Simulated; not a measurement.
# Ba2YMn3F7, BLYP: a self-consistent calculation at fixed positions

Program: an electronic-structure code (development build), plane waves with its own PAW datasets. The cell is a known structure type with other elements put in, at an estimated volume. It was generated, and needn't be a real material.

## Input

Lengths are in Å, energies in eV and positions fractional. Keys for the starting density, mixing and convergence are left out.

```yaml
crystal:
  lattice:
    - [3.8929091, 0.0, 0.0]
    - [0.0, 3.96182116, 0.0]
    - [0.0, 0.0, 11.87637827]
  atoms:
    - { symbol: Ba, position: [0.5, 0.5, 0.1827] }
    - { symbol: Ba, position: [0.5, 0.5, 0.8173] }
    - { symbol: "Y", position: [0.5, 0.5, 0.5] }
    - { symbol: Mn, position: [0.0, 0.0, 0.0] }
    - { symbol: Mn, position: [0.0, 0.0, 0.3547] }
    - { symbol: Mn, position: [0.0, 0.0, 0.6453] }
    - { symbol: F, position: [0.0, 0.0, 0.159] }
    - { symbol: F, position: [0.0, 0.0, 0.841] }
    - { symbol: F, position: [0.5, 0.0, 0.3771] }
    - { symbol: F, position: [0.5, 0.0, 0.6229] }
    - { symbol: F, position: [0.0, 0.5, 0.3773] }
    - { symbol: F, position: [0.0, 0.5, 0.6227] }
    - { symbol: F, position: [0.0, 0.5, 0.0] }
kpoints:
  mp_grid: { grid: [5, 5, 2], shift: [0.5, 0.5, 0.0] }
magnetization:
  spin_polarized: false
scf:
  occupations: { method: methfessel_paxton, width: 0.0234 }
  lower_state_search: "off"
hamiltonian:
  pseudopotentials: { kind: paw }
  xc: blyp
basis:
  ecutwfc: 420
```

## Result

- Free energy: -33194.0055 eV per cell, -2553.3850 eV per atom (its zero depends on the PAW datasets)
- Energy extrapolated to zero smearing: -33194.0053 eV per cell
- Valence electrons: 125
- k-points at the start of the run: 18
- Spin: not polarised

Electrons near each atom are the smooth valence density's integral over a sphere (radii in Å: Ba 1.40, Y 1.40, Mn 1.40, F 0.96). The spheres may overlap, only waves up to 11 Å⁻¹ are summed, and the values aren't ionic charges.

| Atom | Electrons |
|---|---|
| Ba 1 | 7.42 |
| Ba 2 | 7.42 |
| Y 3 | 8.88 |
| Mn 4 | 15.14 |
| Mn 5 | 15.01 |
| Mn 6 | 15.01 |
| F 7 | 6.77 |
| F 8 | 6.77 |
| F 9 | 6.80 |
| F 10 | 6.80 |
| F 11 | 6.79 |
| F 12 | 6.79 |
| F 13 | 6.76 |

Long-wave Fourier components of the smooth valence density, as its integral over the cell times exp(-iG·r), in electrons:

| h k l | d, Å | Re | Im |
|---|---|---|---|
| 0 0 1 | 11.876 | -11.4 | 0.00 |
| 0 0 2 | 5.938 | 7.83 | 0.00 |
| 0 1 0 | 3.962 | 25.5 | 0.00 |
| 0 0 3 | 3.959 | 27.9 | 0.00 |
| 1 0 0 | 3.893 | 37.1 | 0.00 |
| 0 1 1 | 3.758 | 0.41 | 0.00 |
| 0 1 -1 | 3.758 | 0.41 | 0.00 |
| 1 0 1 | 3.699 | 11.9 | 0.00 |
| 1 0 -1 | 3.699 | 11.9 | 0.00 |
| 0 1 2 | 3.296 | -5.21 | 0.00 |
| 0 1 -2 | 3.296 | -5.21 | 0.00 |
| 1 0 2 | 3.256 | 5.89 | 0.00 |
| 1 0 -2 | 3.256 | 5.89 | 0.00 |
| 0 0 4 | 2.969 | -26.2 | 0.00 |

This state isn't known to be the ground state.
